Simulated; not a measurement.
# Ti2Ru2, a composed functional: a self-consistent calculation at fixed positions

Program: an electronic-structure code (development build), plane waves with its own PAW datasets. The cell is a known structure type with other elements put in, at an estimated volume. It was generated, and needn't be a real material.

## Input

Lengths are in Å, energies in eV and positions fractional. Keys for the starting density, mixing and convergence are left out.

```yaml
crystal:
  lattice:
    - [4.1832236, 0.0, 0.0]
    - [0.0, 4.1832236, 0.0]
    - [0.0, 0.0, 3.50994694]
  atoms:
    - { symbol: Ti, position: [0.0, 0.5, 0.5], spin: 1.0 }
    - { symbol: Ti, position: [0.5, 0.0, 0.5], spin: 1.0 }
    - { symbol: Ru, position: [0.0, 0.0, 0.0], spin: 2.0 }
    - { symbol: Ru, position: [0.5, 0.5, 0.0], spin: 2.0 }
kpoints:
  mp_grid: { grid: [3, 3, 3], shift: [0, 0, 0] }
magnetization:
  spin_polarized: true
scf:
  occupations: { method: fermi_dirac, width: 0.0199 }
hamiltonian:
  pseudopotentials: { kind: paw }
  xc: { preset: r2scan0, exx: 0.181 }
basis:
  ecutwfc: 500
```

## Result

The hybrid ran on the mesh above. Its free energy and density were then corrected to a 4×4×5 mesh, by adding the change that an r2SCAN run showed between the two meshes.

- Free energy: -16788.2713 eV per cell, -4197.0678 eV per atom (its zero depends on the PAW datasets)
- Valence electrons: 56
- k-points at the start of the run: 6
- Spin: collinear, with every site's spin moment under 0.01 μB

Electrons near each atom are the smooth valence density's integral over a sphere (radii in Å: Ti 1.40, Ru 1.40). The spheres may overlap, only waves up to 11 Å⁻¹ are summed, and the values aren't ionic charges.

| Atom | Electrons |
|---|---|
| Ti 1 | 10.96 |
| Ti 2 | 10.96 |
| Ru 3 | 15.27 |
| Ru 4 | 15.27 |

Long-wave Fourier components of the smooth valence density, as the integral over the cell of the density times exp(-iG·r), in electrons:

| h k l | d, Å | Re | Im |
|---|---|---|---|
| 0 0 1 | 3.510 | 5.86 | 0.00 |
| 1 1 0 | 2.958 | 4.83 | 0.00 |
| 1 -1 0 | 2.958 | 4.83 | 0.00 |
| 1 1 1 | 2.262 | 24.8 | 0.00 |
| 1 1 -1 | 2.262 | 24.8 | 0.00 |
| 1 -1 1 | 2.262 | 24.8 | 0.00 |
| 1 -1 -1 | 2.262 | 24.8 | 0.00 |
| 0 2 0 | 2.092 | 22.3 | 0.00 |
| 2 0 0 | 2.092 | 22.3 | 0.00 |
| 0 2 1 | 1.797 | 1.17 | 0.00 |
| 0 2 -1 | 1.797 | 1.17 | 0.00 |
| 2 0 1 | 1.797 | 1.17 | 0.00 |
| 2 0 -1 | 1.797 | 1.17 | 0.00 |
| 0 0 2 | 1.755 | 16.7 | 0.00 |

This state isn't known to be the ground state.
